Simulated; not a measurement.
# N8, r2SCAN: a self-consistent calculation at fixed positions

Program: an electronic-structure code (development build), plane waves with its own PAW datasets. The cell is strained, with displaced atoms. It was generated, and needn't be a real material.

## Input

Lengths are in Å, energies in eV and positions fractional. Keys for the starting density, mixing and convergence are left out.

```yaml
crystal:
  lattice:
    - [5.69448866, -0.03884986, -0.01732265]
    - [-0.03884986, 5.67488575, -0.02189029]
    - [-0.01732265, -0.02189029, 5.62275432]
  atoms:
    - { symbol: "N", position: [0.05687951, 0.06131375, 0.04911838] }
    - { symbol: "N", position: [0.4442851, 0.9639989, 0.55525642] }
    - { symbol: "N", position: [0.53500918, 0.44968206, 0.94867937] }
    - { symbol: "N", position: [0.93855655, 0.55569943, 0.43877634] }
    - { symbol: "N", position: [0.93855514, 0.95140099, 0.93996358] }
    - { symbol: "N", position: [0.54807536, 0.0535618, 0.4477515] }
    - { symbol: "N", position: [0.45195161, 0.5637652, 0.05022891] }
    - { symbol: "N", position: [0.05107335, 0.45756685, 0.55268532] }
kpoints:
  mp_grid: { grid: [3, 3, 3], shift: [0.0, 0.5, 0.0] }
magnetization:
  spin_polarized: false
scf:
  occupations: { method: fermi_dirac }
  lower_state_search: "off"
hamiltonian:
  pseudopotentials: { kind: paw }
  xc: r2scan
basis:
  ecutwfc: 500
```

## Result

- Free energy: -3076.3823 eV per cell, -384.5478 eV per atom (its zero depends on the PAW datasets)
- Energy extrapolated to zero smearing: -3076.3823 eV per cell
- Valence electrons: 40
- k-points at the start of the run: 14
- Spin: not polarised

Electrons near each atom are the smooth valence density's integral over a sphere (radii in Å: N 1.02). The spheres may overlap, only waves up to 11 Å⁻¹ are summed, and the values aren't ionic charges.

| Atom | Electrons |
|---|---|
| N 1 | 5.55 |
| N 2 | 5.99 |
| N 3 | 5.99 |
| N 4 | 5.65 |
| N 5 | 5.55 |
| N 6 | 5.99 |
| N 7 | 5.99 |
| N 8 | 5.66 |

Long-wave Fourier components of the smooth valence density, as its integral over the cell times exp(-iG·r), in electrons:

| h k l | d, Å | Re | Im |
|---|---|---|---|
| 1 0 0 | 5.694 | -0.45 | -0.16 |
| 0 1 0 | 5.674 | 0.12 | -0.10 |
| 0 0 1 | 5.622 | 0.10 | 0.17 |
| 1 -1 0 | 4.047 | 0.17 | -0.13 |
| 1 0 -1 | 4.013 | -0.44 | -0.24 |
| 0 1 -1 | 4.010 | -0.32 | -0.35 |
| 1 1 0 | 3.992 | -0.55 | 0.11 |
| 1 0 1 | 3.988 | 0.01 | -0.30 |
| 0 1 1 | 3.978 | -0.08 | 0.59 |
| 1 -1 1 | 3.287 | 23.3 | 1.97 |
| 1 -1 -1 | 3.283 | 23.6 | 1.33 |
| 1 1 -1 | 3.270 | 23.7 | -0.74 |
| 1 1 1 | 3.240 | 22.5 | -0.12 |
| 2 0 0 | 2.847 | 19.4 | 1.11 |

This state isn't known to be the ground state.
